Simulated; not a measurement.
# Pd3Bi3Ce3, r2SCAN: a self-consistent calculation at fixed positions

Program: an electronic-structure code (development build), plane waves with its own PAW datasets. The cell is a known structure type with other elements put in, then strained and with its atoms displaced. It was generated, and needn't be a real material.

## Input

Lengths are in Å, energies in eV and positions fractional. Keys for the starting density, mixing and convergence are left out.

```yaml
crystal:
  lattice:
    - [7.669053, -0.02829, 0.031166]
    - [-3.859027, 6.610377, 0.033041]
    - [0.015754, 0.028381, 3.877985]
  atoms:
    - { symbol: Pd, position: [0.030866, 0.004024, 0.493588] }
    - { symbol: Bi, position: [0.243268, 0.997663, 0.960121] }
    - { symbol: Bi, position: [0.762832, 0.765177, 0.999498] }
    - { symbol: Bi, position: [0.031228, 0.269082, 0.987284] }
    - { symbol: Pd, position: [0.302957, 0.630957, 0.002358] }
    - { symbol: Pd, position: [0.660239, 0.329234, 0.997456] }
    - { symbol: Ce, position: [0.597737, 0.005735, 0.496643] }
    - { symbol: Ce, position: [0.381752, 0.404319, 0.524855] }
    - { symbol: Ce, position: [0.010611, 0.596251, 0.505313] }
kpoints:
  mp_grid: { grid: [3, 3, 5], shift: [0.5, 0.5, 0.0] }
magnetization:
  spin_polarized: false
scf:
  occupations: { method: fermi_dirac }
  lower_state_search: "off"
hamiltonian:
  pseudopotentials: { kind: paw }
  xc: r2scan
basis:
  ecutwfc: 500
```

## Result

- Free energy: -77963.1051 eV per cell, -8662.5672 eV per atom (its zero depends on the PAW datasets)
- Energy extrapolated to zero smearing: -77962.8034 eV per cell
- Valence electrons: 135
- k-points at the start of the run: 23
- Spin: not polarised

Electrons near each atom are the smooth valence density's integral over a sphere (radii in Å: Pd 1.40, Bi 1.40, Ce 1.40). The spheres may overlap, only waves up to 11 Å⁻¹ are summed, and the values aren't ionic charges.

| Atom | Electrons |
|---|---|
| Pd 1 | 17.81 |
| Bi 2 | 13.23 |
| Bi 3 | 13.08 |
| Bi 4 | 13.26 |
| Pd 5 | 17.64 |
| Pd 6 | 17.38 |
| Ce 7 | 9.35 |
| Ce 8 | 9.50 |
| Ce 9 | 9.44 |

Long-wave Fourier components of the smooth valence density, as its integral over the cell times exp(-iG·r), in electrons:

| h k l | d, Å | Re | Im |
|---|---|---|---|
| 1 -1 0 | 6.652 | 7.92 | -0.74 |
| 1 0 0 | 6.608 | 10.9 | -8.94 |
| 0 1 0 | 6.596 | 3.71 | -2.91 |
| 0 0 1 | 3.878 | 23.9 | 3.91 |
| 2 -1 0 | 3.834 | 26.1 | 2.89 |
| 1 -2 0 | 3.827 | 23.3 | -13.8 |
| 1 1 0 | 3.802 | 18.6 | 0.05 |
| 1 0 1 | 3.366 | -8.12 | 0.55 |
| 0 1 1 | 3.364 | -14.2 | -0.56 |
| 1 -1 -1 | 3.350 | -12.8 | 1.23 |
| 1 -1 1 | 3.349 | -9.22 | 2.05 |
| 2 -2 0 | 3.326 | -0.70 | -1.45 |
| 1 0 -1 | 3.323 | -13.2 | 0.77 |
| 0 1 -1 | 3.321 | -16.8 | -1.88 |

This state isn't known to be the ground state.
